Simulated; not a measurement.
# Te2Cu3O6Br2, a composed functional: a self-consistent calculation at fixed positions

Program: an electronic-structure code (development build), plane waves with its own PAW datasets. The cell is strained, with displaced atoms. It was generated, and needn't be a real material.

## Input

Lengths are in Å, energies in eV and positions fractional. Keys for the starting density, mixing and convergence are left out.

```yaml
crystal:
  lattice:
    - [-8.085483, 0.022779, 0.167605]
    - [-1.455272, -3.222723, 4.506539]
    - [-1.472712, 3.244133, 4.516192]
  atoms:
    - { symbol: Te, position: [0.75926, 0.645577, 0.660893] }
    - { symbol: Te, position: [0.24591, 0.318176, 0.341083] }
    - { symbol: Cu, position: [0.650545, 0.067839, 0.106364] }
    - { symbol: Cu, position: [0.351672, 0.915419, 0.913639] }
    - { symbol: O, position: [0.643107, 0.380539, 0.764696] }
    - { symbol: O, position: [0.367671, 0.233677, 0.608277] }
    - { symbol: O, position: [0.370948, 0.594518, 0.212289] }
    - { symbol: O, position: [0.628458, 0.781346, 0.393707] }
    - { symbol: Cu, position: [0.498546, 0.515025, 0.498836] }
    - { symbol: O, position: [0.389149, 0.144216, 0.127205] }
    - { symbol: O, position: [0.636088, 0.8549, 0.852787] }
    - { symbol: Br, position: [0.864375, 0.213189, 0.219009] }
    - { symbol: Br, position: [0.146394, 0.7833, 0.792886] }
kpoints:
  mp_grid: { grid: [3, 4, 4], shift: [0.0, 0.0, 0.0] }
magnetization:
  spin_polarized: false
scf:
  occupations: { method: tetrahedron }
  lower_state_search: "off"
hamiltonian:
  pseudopotentials: { kind: paw }
  xc: { exchange: { rpbe: 0.65, rpw86: 0.35 }, correlation: lyp }
basis:
  ecutwfc: 420
```

## Result

- Free energy: -42936.1403 eV per cell, -3302.7800 eV per atom (its zero depends on the PAW datasets)
- Valence electrons: 139
- k-points at the start of the run: 26
- Spin: not polarised

Electrons near each atom are the smooth valence density's integral over a sphere (radii in Å: Te 1.40, Cu 1.40, O 0.95, Br 1.40). The spheres may overlap, only waves up to 11 Å⁻¹ are summed, and the values aren't ionic charges.

| Atom | Electrons |
|---|---|
| Te 1 | 14.86 |
| Te 2 | 14.74 |
| Cu 3 | 18.71 |
| Cu 4 | 18.54 |
| O 5 | 5.77 |
| O 6 | 5.73 |
| O 7 | 5.72 |
| O 8 | 5.78 |
| Cu 9 | 18.85 |
| O 10 | 5.76 |
| O 11 | 5.73 |
| Br 12 | 6.06 |
| Br 13 | 6.08 |

Long-wave Fourier components of the smooth valence density, as its integral over the cell times exp(-iG·r), in electrons:

| h k l | d, Å | Re | Im |
|---|---|---|---|
| 1 0 0 | 7.639 | -54.0 | 0.62 |
| 0 0 1 | 5.251 | 0.12 | -1.23 |
| 0 1 0 | 5.237 | 2.39 | 0.99 |
| 1 0 1 | 4.787 | -5.75 | 0.13 |
| 1 1 0 | 4.757 | -9.86 | -2.46 |
| 1 1 1 | 4.575 | 17.6 | 3.37 |
| 0 1 1 | 4.480 | 21.1 | -2.11 |
| 1 -1 0 | 3.983 | 8.49 | 1.43 |
| 1 0 -1 | 3.979 | 6.91 | -2.71 |
| 2 0 0 | 3.819 | -19.1 | 1.32 |
| 2 1 1 | 3.535 | -7.88 | -1.16 |
| 2 0 1 | 3.424 | -12.4 | -0.55 |
| 1 -1 -1 | 3.407 | -80.3 | 0.83 |
| 2 1 0 | 3.406 | -9.34 | -0.72 |

This state isn't known to be the ground state.
